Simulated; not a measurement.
# C7H8, r2SCAN: a self-consistent calculation at fixed positions

Program: an electronic-structure code (development build), plane waves with its own PAW datasets. The cell is a crystal's, with a point defect. It was generated, and needn't be a real material.

## Input

Lengths are in Å, energies in eV and positions fractional. Keys for the starting density, mixing and convergence are left out.

```yaml
crystal:
  lattice:
    - [6.226016, 0.047673, 0.06965]
    - [0.047673, 6.335883, 0.113343]
    - [0.06965, 0.113343, 6.184384]
  atoms:
    - { symbol: C, position: [0.063403, 0.065803, 0.052186] }
    - { symbol: C, position: [0.45148, 0.929551, 0.551058] }
    - { symbol: C, position: [0.942835, 0.573197, 0.454255] }
    - { symbol: C, position: [0.952238, 0.948613, 0.927954] }
    - { symbol: C, position: [0.556538, 0.059125, 0.437753] }
    - { symbol: C, position: [0.446973, 0.553577, 0.061601] }
    - { symbol: C, position: [0.054304, 0.447778, 0.560355] }
    - { symbol: H, position: [0.168878, 0.161052, 0.151848] }
    - { symbol: H, position: [0.345369, 0.875797, 0.644713] }
    - { symbol: H, position: [0.654421, 0.336861, 0.839647] }
    - { symbol: H, position: [0.858758, 0.64963, 0.340284] }
    - { symbol: H, position: [0.852739, 0.84961, 0.837193] }
    - { symbol: H, position: [0.660586, 0.158821, 0.337877] }
    - { symbol: H, position: [0.315063, 0.653055, 0.161238] }
    - { symbol: H, position: [0.151536, 0.342832, 0.644655] }
kpoints:
  mp_grid: { grid: [3, 3, 3], shift: [0.0, 0.5, 0.5] }
magnetization:
  spin_polarized: false
scf:
  occupations: { method: fermi_dirac }
  lower_state_search: "off"
hamiltonian:
  pseudopotentials: { kind: paw }
  xc: r2scan
total_charge: -2
basis:
  ecutwfc: 500
```

## Result

- Free energy: -1871.6325 eV per cell, -124.7755 eV per atom (its zero depends on the PAW datasets)
- Energy extrapolated to zero smearing: -1871.4909 eV per cell
- Valence electrons: 38
- k-points at the start of the run: 14
- Spin: not polarised

Electrons near each atom are the smooth valence density's integral over a sphere (radii in Å: C 1.06, H 0.66). The spheres may overlap, only waves up to 11 Å⁻¹ are summed, and the values aren't ionic charges.

| Atom | Electrons |
|---|---|
| C 1 | 4.24 |
| C 2 | 4.59 |
| C 3 | 4.56 |
| C 4 | 4.27 |
| C 5 | 4.41 |
| C 6 | 3.37 |
| C 7 | 4.50 |
| H 8 | 0.79 |
| H 9 | 1.07 |
| H 10 | 0.53 |
| H 11 | 0.96 |
| H 12 | 0.85 |
| H 13 | 0.84 |
| H 14 | 0.78 |
| H 15 | 0.91 |

Long-wave Fourier components of the smooth valence density, as its integral over the cell times exp(-iG·r), in electrons:

| h k l | d, Å | Re | Im |
|---|---|---|---|
| 0 1 0 | 6.332 | 2.90 | 1.25 |
| 1 0 0 | 6.224 | 2.91 | -1.28 |
| 0 0 1 | 6.180 | -3.17 | -0.80 |
| 0 1 1 | 4.505 | 2.47 | 1.19 |
| 1 1 0 | 4.472 | -2.70 | 0.05 |
| 1 0 1 | 4.435 | 2.22 | 0.40 |
| 1 -1 0 | 4.407 | -2.54 | 1.55 |
| 0 1 -1 | 4.345 | 2.56 | -1.18 |
| 1 0 -1 | 4.338 | 2.72 | -3.11 |
| 1 1 1 | 3.696 | 17.1 | -1.14 |
| 1 -1 -1 | 3.604 | 17.4 | 2.06 |
| 1 -1 1 | 3.572 | 16.5 | 0.98 |
| 1 1 -1 | 3.554 | 16.3 | 0.10 |
| 0 2 0 | 3.166 | 10.8 | -1.90 |

This state isn't known to be the ground state.
